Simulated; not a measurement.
# Be2Co2, PBE: a self-consistent calculation at fixed positions

Program: an electronic-structure code (development build), plane waves with its own PAW datasets. The cell is a known structure type with other elements put in, at an estimated volume, with no exact symmetry. It was generated, and needn't be a real material.

## Input

Lengths are in Å, energies in eV and positions fractional. Keys for the starting density, mixing and convergence are left out.

```yaml
crystal:
  lattice:
    - [2.610515, -0.016755, -0.015276]
    - [-0.03351, 5.18591, 0.068434]
    - [-0.015276, 0.034217, 2.627074]
  atoms:
    - { symbol: Be, position: [0.025438, 0.470432, 0.960441] }
    - { symbol: Co, position: [0.495104, 0.3021685, 0.399405], spin: 2.53, spin_axis: [0.0, 0.0, 1.0] }
    - { symbol: Be, position: [0.025438, 0.970432, 0.960441] }
    - { symbol: Co, position: [0.495104, 0.8021685, 0.399405], spin: 2.53, spin_axis: [0.99974, 0.0, 0.02287] }
kpoints:
  mp_grid: { grid: [7, 4, 7], shift: [0.0, 0.5, 0.0] }
magnetization:
  noncollinear: true
  spin_orbit: false
scf:
  occupations: { method: fermi_dirac }
hamiltonian:
  pseudopotentials: { kind: paw }
  xc: pbe
basis:
  ecutwfc: 420
```

## Result

The moments were held by a constraint that the input above leaves out: spin_locking {"lock_directions": true}.

- Free energy: -10437.4264 eV per cell, -2609.3566 eV per atom (its zero depends on the PAW datasets)
- Energy extrapolated to zero smearing: -10437.3609 eV per cell
- Valence electrons: 38
- k-points at the start of the run: 98
- Spin: spinor wavefunctions, with every site's spin moment under 0.01 μB

Electrons near each atom are the smooth valence density's integral over a sphere (radii in Å: Be 1.31, Co 1.39). The spheres may overlap, only waves up to 11 Å⁻¹ are summed, and the values aren't ionic charges.

| Atom | Electrons |
|---|---|
| Be 1 | 3.06 |
| Co 2 | 17.29 |
| Be 3 | 3.06 |
| Co 4 | 17.29 |

Long-wave Fourier components of the smooth valence density, as its integral over the cell times exp(-iG·r), in electrons:

| h k l | d, Å | Re | Im |
|---|---|---|---|
| 0 0 1 | 2.626 | -18.0 | -13.7 |
| 1 0 0 | 2.610 | -22.5 | -0.89 |
| 0 2 0 | 2.592 | -17.6 | 14.6 |
| 0 2 1 | 1.869 | 18.0 | -0.38 |
| 1 0 -1 | 1.862 | 14.7 | -10.1 |
| 1 -2 0 | 1.851 | 13.7 | 11.2 |
| 1 0 1 | 1.841 | 13.9 | 10.8 |
| 1 2 0 | 1.828 | 14.2 | -10.2 |
| 0 2 -1 | 1.821 | 4.83 | -16.7 |
| 1 -2 -1 | 1.532 | -14.7 | -0.70 |
| 1 2 1 | 1.508 | -14.4 | -0.17 |
| 1 -2 1 | 1.494 | -3.74 | -13.6 |
| 1 2 -1 | 1.493 | -4.53 | 13.4 |
| 0 0 2 | 1.313 | 3.42 | 11.1 |
